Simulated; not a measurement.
# Cd2Br4, HSE06: a self-consistent calculation at fixed positions

Program: an electronic-structure code (development build), plane waves with its own PAW datasets. The cell is strained, with displaced atoms. It was generated, and needn't be a real material.

## Input

Lengths are in Å, energies in eV and positions fractional. Keys for the starting density, mixing and convergence are left out.

```yaml
crystal:
  lattice:
    - [5.831268, 3.38969, 0.26182]
    - [-1.970959, 3.436807, -0.029775]
    - [0.24331, -2.204895, 6.162501]
  atoms:
    - { symbol: Cd, position: [0.012223, 0.983054, 0.996443] }
    - { symbol: Cd, position: [0.498749, 0.487709, 0.987217] }
    - { symbol: Br, position: [0.136518, 0.307741, 0.732079] }
    - { symbol: Br, position: [0.625861, 0.867929, 0.756973] }
    - { symbol: Br, position: [0.357142, 0.094344, 0.23396] }
    - { symbol: Br, position: [0.893591, 0.616865, 0.239053] }
kpoints:
  mp_grid: { grid: [2, 3, 2], shift: [0, 0, 0] }
magnetization:
  spin_polarized: false
scf:
  occupations: { method: fermi_dirac }
hamiltonian:
  pseudopotentials: { kind: paw }
  xc: hse06
basis:
  ecutwfc: 420
```

## Result

The hybrid ran on the mesh above. Its free energy and density were then corrected to a 3×5×3 mesh, by adding the change that a PBE run showed between the two meshes.

- Free energy: -27661.8108 eV per cell, -4610.3018 eV per atom (its zero depends on the PAW datasets)
- Valence electrons: 68
- k-points at the start of the run: 8
- Spin: not polarised

Electrons near each atom are the smooth valence density's integral over a sphere (radii in Å: Cd 1.40, Br 1.40). The spheres may overlap, only waves up to 11 Å⁻¹ are summed, and the values aren't ionic charges.

| Atom | Electrons |
|---|---|
| Cd 1 | 18.67 |
| Cd 2 | 18.63 |
| Br 3 | 6.13 |
| Br 4 | 6.15 |
| Br 5 | 6.16 |
| Br 6 | 6.14 |

Long-wave Fourier components of the smooth valence density, as its integral over the cell times exp(-iG·r), in electrons:

| h k l | d, Å | Re | Im |
|---|---|---|---|
| 1 0 0 | 6.713 | 0.64 | -2.76 |
| 0 0 1 | 6.177 | 36.1 | 1.84 |
| 1 0 -1 | 4.801 | -0.03 | 1.02 |
| 1 0 1 | 4.327 | -0.99 | -2.93 |
| 0 1 -1 | 3.789 | -0.89 | 0.87 |
| 0 1 0 | 3.755 | 1.60 | 0.10 |
| 2 0 0 | 3.357 | 28.0 | -2.11 |
| 1 1 -1 | 3.352 | 27.8 | 0.17 |
| 1 -1 0 | 3.317 | 29.1 | -3.94 |
| 1 -1 1 | 3.251 | 15.1 | -0.30 |
| 1 1 0 | 3.239 | 15.3 | -0.43 |
| 0 0 2 | 3.088 | 15.4 | 1.38 |
| 2 0 -1 | 3.087 | 15.3 | -2.09 |
| 1 0 -2 | 2.924 | 0.59 | 1.47 |

This state isn't known to be the ground state.
